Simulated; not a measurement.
# Pt3Se8P2, PBE: a self-consistent calculation at fixed positions

Program: an electronic-structure code (development build), plane waves with its own PAW datasets. The cell is a known structure type with other elements put in, at an estimated volume. It was generated, and needn't be a real material.

## Input

Lengths are in Å, energies in eV and positions fractional. Keys for the starting density, mixing and convergence are left out.

```yaml
crystal:
  lattice:
    - [7.21388, 0.0, 0.0]
    - [-3.60694, 6.247404, 0.0]
    - [0.0, 0.0, 7.639157]
  atoms:
    - { symbol: Pt, position: [0.5, 0.0, 0.0] }
    - { symbol: Pt, position: [0.0, 0.5, 0.0] }
    - { symbol: Pt, position: [0.5, 0.5, 0.0] }
    - { symbol: Se, position: [0.174, 0.826, 0.177] }
    - { symbol: Se, position: [0.174, 0.348, 0.177] }
    - { symbol: Se, position: [0.652, 0.826, 0.177] }
    - { symbol: Se, position: [0.826, 0.174, 0.823] }
    - { symbol: Se, position: [0.348, 0.174, 0.823] }
    - { symbol: Se, position: [0.826, 0.652, 0.823] }
    - { symbol: P, position: [0.3333, 0.6667, 0.3] }
    - { symbol: P, position: [0.6667, 0.3333, 0.7] }
    - { symbol: Se, position: [0.3333, 0.6667, 0.58] }
    - { symbol: Se, position: [0.6667, 0.3333, 0.42] }
kpoints:
  mp_grid: { grid: [3, 3, 3], shift: [0.0, 0.0, 0.5] }
magnetization:
  spin_polarized: false
scf:
  occupations: { method: fermi_dirac, width: 0.016 }
  lower_state_search: "off"
hamiltonian:
  pseudopotentials: { kind: paw }
  xc: pbe
basis:
  ecutwfc: 420
```

## Result

- Free energy: -82834.5875 eV per cell, -6371.8913 eV per atom (its zero depends on the PAW datasets)
- Energy extrapolated to zero smearing: -82834.5875 eV per cell
- Valence electrons: 192
- k-points at the start of the run: 10
- Spin: not polarised

Electrons near each atom are the smooth valence density's integral over a sphere (radii in Å: Pt 1.40, Se 1.40, P 1.39). The spheres may overlap, only waves up to 11 Å⁻¹ are summed, and the values aren't ionic charges.

| Atom | Electrons |
|---|---|
| Pt 1 | 17.15 |
| Pt 2 | 17.15 |
| Pt 3 | 17.15 |
| Se 4 | 15.27 |
| Se 5 | 15.27 |
| Se 6 | 15.27 |
| Se 7 | 15.27 |
| Se 8 | 15.27 |
| Se 9 | 15.27 |
| P 10 | 5.25 |
| P 11 | 5.25 |
| Se 12 | 15.04 |
| Se 13 | 15.04 |

Long-wave Fourier components of the smooth valence density, as its integral over the cell times exp(-iG·r), in electrons:

| h k l | d, Å | Re | Im |
|---|---|---|---|
| 0 0 1 | 7.639 | 60.1 | 0.00 |
| 0 1 0 | 6.247 | -24.5 | 0.00 |
| 1 0 0 | 6.247 | -24.5 | 0.00 |
| 1 -1 0 | 6.247 | -24.5 | 0.00 |
| 0 1 1 | 4.836 | 19.3 | 0.00 |
| 0 1 -1 | 4.836 | -14.9 | 0.00 |
| 1 0 1 | 4.836 | -14.9 | 0.00 |
| 1 0 -1 | 4.836 | 19.3 | 0.00 |
| 1 -1 1 | 4.836 | 19.3 | 0.00 |
| 1 -1 -1 | 4.836 | -14.8 | 0.00 |
| 0 0 2 | 3.820 | 3.64 | 0.00 |
| 1 1 0 | 3.607 | -7.36 | 0.00 |
| 1 -2 0 | 3.607 | -7.36 | 0.00 |
| 2 -1 0 | 3.607 | -7.36 | 0.00 |

This state isn't known to be the ground state.
